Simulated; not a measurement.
# O2La2Se, HSE06: a self-consistent calculation at fixed positions

Program: an electronic-structure code (development build), plane waves with its own PAW datasets. The cell is a known structure type with other elements put in, at an estimated volume. It was generated, and needn't be a real material.

## Input

Lengths are in Å, energies in eV and positions fractional. Keys for the starting density, mixing and convergence are left out.

```yaml
crystal:
  lattice:
    - [4.092592, 0.0, 0.0]
    - [-2.046296, 3.544292, 0.0]
    - [0.0, 0.0, 7.013706]
  atoms:
    - { symbol: O, position: [0.6667, 0.3333, 0.6287] }
    - { symbol: O, position: [0.3333, 0.6667, 0.3713] }
    - { symbol: La, position: [0.66667, 0.33333, 0.27929] }
    - { symbol: La, position: [0.33333, 0.66667, 0.72071] }
    - { symbol: Se, position: [0.0, 0.0, 0.0] }
kpoints:
  mp_grid: { grid: [3, 3, 2], shift: [0, 0, 0] }
magnetization:
  spin_polarized: false
scf:
  occupations: { method: fermi_dirac }
hamiltonian:
  pseudopotentials: { kind: paw }
  xc: hse06
basis:
  ecutwfc: 420
```

## Result

The hybrid ran on the mesh above. Its free energy and density were then corrected to a 5×5×3 mesh, by adding the change that a PBE run showed between the two meshes.

- Free energy: -19125.0899 eV per cell, -3825.0180 eV per atom (its zero depends on the PAW datasets)
- Valence electrons: 50
- k-points at the start of the run: 8
- Spin: not polarised

Electrons near each atom are the smooth valence density's integral over a sphere (radii in Å: O 0.95, La 1.40, Se 1.40). The spheres may overlap, only waves up to 11 Å⁻¹ are summed, and the values aren't ionic charges.

| Atom | Electrons |
|---|---|
| O 1 | 5.70 |
| O 2 | 5.70 |
| La 3 | 8.18 |
| La 4 | 8.18 |
| Se 5 | 15.24 |

Long-wave Fourier components of the smooth valence density, as its integral over the cell times exp(-iG·r), in electrons:

| h k l | d, Å | Re | Im |
|---|---|---|---|
| 0 0 1 | 7.014 | 3.67 | 0.00 |
| 0 1 0 | 3.544 | 1.85 | 0.00 |
| 1 0 0 | 3.544 | 1.85 | 0.00 |
| 1 -1 0 | 3.544 | 1.84 | 0.00 |
| 0 0 2 | 3.507 | 2.13 | 0.00 |
| 0 1 1 | 3.163 | 14.0 | 0.00 |
| 0 1 -1 | 3.163 | 17.0 | 0.00 |
| 1 0 1 | 3.163 | 17.0 | 0.00 |
| 1 0 -1 | 3.163 | 14.0 | 0.00 |
| 1 -1 1 | 3.163 | 14.0 | 0.00 |
| 1 -1 -1 | 3.163 | 17.0 | 0.00 |
| 0 1 2 | 2.493 | 7.19 | 0.00 |
| 0 1 -2 | 2.493 | 17.4 | 0.00 |
| 1 0 2 | 2.493 | 17.4 | 0.00 |

This state isn't known to be the ground state.
